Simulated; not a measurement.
# Pd2F4, HSE06: a self-consistent calculation at fixed positions

Program: an electronic-structure code (development build), plane waves with its own PAW datasets. The cell is strained, with displaced atoms. It was generated, and needn't be a real material.

## Input

Lengths are in Å, energies in eV and positions fractional. Keys for the starting density, mixing and convergence are left out.

```yaml
crystal:
  lattice:
    - [4.973784, -0.003352, -0.040512]
    - [-0.003352, 4.981702, -0.022735]
    - [-0.027662, -0.015524, 3.398963]
  atoms:
    - { symbol: Pd, position: [0.015271, 0.02825, 0.029932], spin: 1.0 }
    - { symbol: Pd, position: [0.482984, 0.542236, 0.564563], spin: -1.0 }
    - { symbol: F, position: [0.343031, 0.335784, 0.056466] }
    - { symbol: F, position: [0.190375, 0.756866, 0.496329] }
    - { symbol: F, position: [0.715125, 0.676302, 0.975721] }
    - { symbol: F, position: [0.805752, 0.175415, 0.452377] }
kpoints:
  mp_grid: { grid: [4, 4, 5], shift: [0, 0, 0] }
magnetization:
  spin_polarized: true
scf:
  occupations: { method: fermi_dirac }
hamiltonian:
  pseudopotentials: { kind: paw }
  xc: hse06
basis:
  ecutwfc: 420
```

## Result

- Free energy: -17178.0259 eV per cell, -2863.0043 eV per atom (its zero depends on the PAW datasets)
- Energy extrapolated to zero smearing: -17178.0259 eV per cell
- Valence electrons: 64
- k-points at the start of the run: 42
- Spin: collinear
- Total spin moment of the cell: about 0.0 μB

Electrons near each atom are the smooth valence density's integral over a sphere (radii in Å: Pd 1.40, F 0.96). The spheres may overlap, only waves up to 11 Å⁻¹ are summed, and the values aren't ionic charges. The spin moments are the program's own, from other spheres that don't overlap.

| Atom | Electrons | Spin moment, μB |
|---|---|---|
| Pd 1 | 16.87 | 1.26 |
| Pd 2 | 17.51 | -1.17 |
| F 3 | 6.75 | -0.06 |
| F 4 | 6.82 | -0.01 |
| F 5 | 6.77 | -0.07 |
| F 6 | 6.75 | 0.14 |

Long-wave Fourier components of the smooth valence density, as the integral over the cell of the density times exp(-iG·r), in electrons:

| h k l | d, Å | Re | Im |
|---|---|---|---|
| 0 1 0 | 4.981 | -2.75 | 2.20 |
| 1 0 0 | 4.973 | -0.39 | -1.99 |
| 1 -1 0 | 3.522 | 26.8 | 5.91 |
| 1 1 0 | 3.517 | 29.1 | -1.23 |
| 0 0 1 | 3.398 | 0.61 | -0.40 |
| 1 0 -1 | 2.828 | 13.9 | 7.27 |
| 0 1 -1 | 2.820 | 18.0 | 1.42 |
| 0 1 1 | 2.796 | 7.70 | -11.1 |
| 1 0 1 | 2.785 | 12.4 | -4.87 |
| 0 2 0 | 2.491 | 4.61 | -11.5 |
| 2 0 0 | 2.487 | 5.60 | 2.45 |
| 1 1 -1 | 2.466 | -16.8 | -2.87 |
| 1 -1 -1 | 2.452 | 18.1 | -7.13 |
| 1 -1 1 | 2.439 | 17.6 | -3.33 |

This state isn't known to be the ground state.
